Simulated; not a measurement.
# Ho2, r2SCAN: a self-consistent calculation at fixed positions

Program: an electronic-structure code (development build), plane waves with its own PAW datasets. The cell is a known structure type with other elements put in, at an estimated volume. It was generated, and needn't be a real material.

## Input

Lengths are in Å, energies in eV and positions fractional. Keys for the starting density, mixing and convergence are left out.

```yaml
crystal:
  lattice:
    - [3.485241, 0.0, 0.0]
    - [-1.74262, 3.018309, 0.0]
    - [0.0, 0.0, 5.542836]
  atoms:
    - { symbol: Ho, position: [0.33333, 0.66667, 0.25] }
    - { symbol: Ho, position: [0.66666, 0.33333, 0.75] }
kpoints:
  mp_grid: { grid: [6, 6, 3], shift: [0.0, 0.0, 0.5] }
magnetization:
  spin_polarized: false
scf:
  occupations: { method: gaussian, width: 0.1141 }
  lower_state_search: standard
hamiltonian:
  pseudopotentials: { kind: paw }
  xc: r2scan
basis:
  ecutwfc: 500
```

## Result

- Free energy: -22655.3568 eV per cell, -11327.6784 eV per atom (its zero depends on the PAW datasets)
- Energy extrapolated to zero smearing: -22655.2468 eV per cell
- Valence electrons: 42
- k-points at the start of the run: 56 (the crystal's symmetry wasn't imposed)
- Spin: not polarised

Electrons near each atom are the smooth valence density's integral over a sphere (radii in Å: Ho 1.40). The spheres may overlap, only waves up to 11 Å⁻¹ are summed, and the values aren't ionic charges.

| Atom | Electrons |
|---|---|
| Ho 1 | 18.97 |
| Ho 2 | 18.97 |

Long-wave Fourier components of the smooth valence density, as its integral over the cell times exp(-iG·r), in electrons:

| h k l | d, Å | Re | Im |
|---|---|---|---|
| 0 1 0 | 3.018 | -13.5 | 0.00 |
| 1 0 0 | 3.018 | -13.5 | 0.00 |
| 1 -1 0 | 3.018 | -13.5 | 0.00 |
| 0 0 2 | 2.771 | -25.5 | 0.00 |
| 0 1 1 | 2.651 | 21.4 | 0.00 |
| 0 1 -1 | 2.651 | -21.4 | 0.00 |
| 1 0 1 | 2.651 | -21.4 | 0.00 |
| 1 0 -1 | 2.651 | 21.4 | 0.00 |
| 1 -1 1 | 2.651 | 21.4 | 0.00 |
| 1 -1 -1 | 2.651 | -21.4 | 0.00 |
| 0 1 2 | 2.041 | 9.73 | 0.00 |
| 0 1 -2 | 2.041 | 9.72 | 0.00 |
| 1 0 2 | 2.041 | 9.73 | 0.00 |
| 1 0 -2 | 2.041 | 9.72 | 0.00 |

This state isn't known to be the ground state.
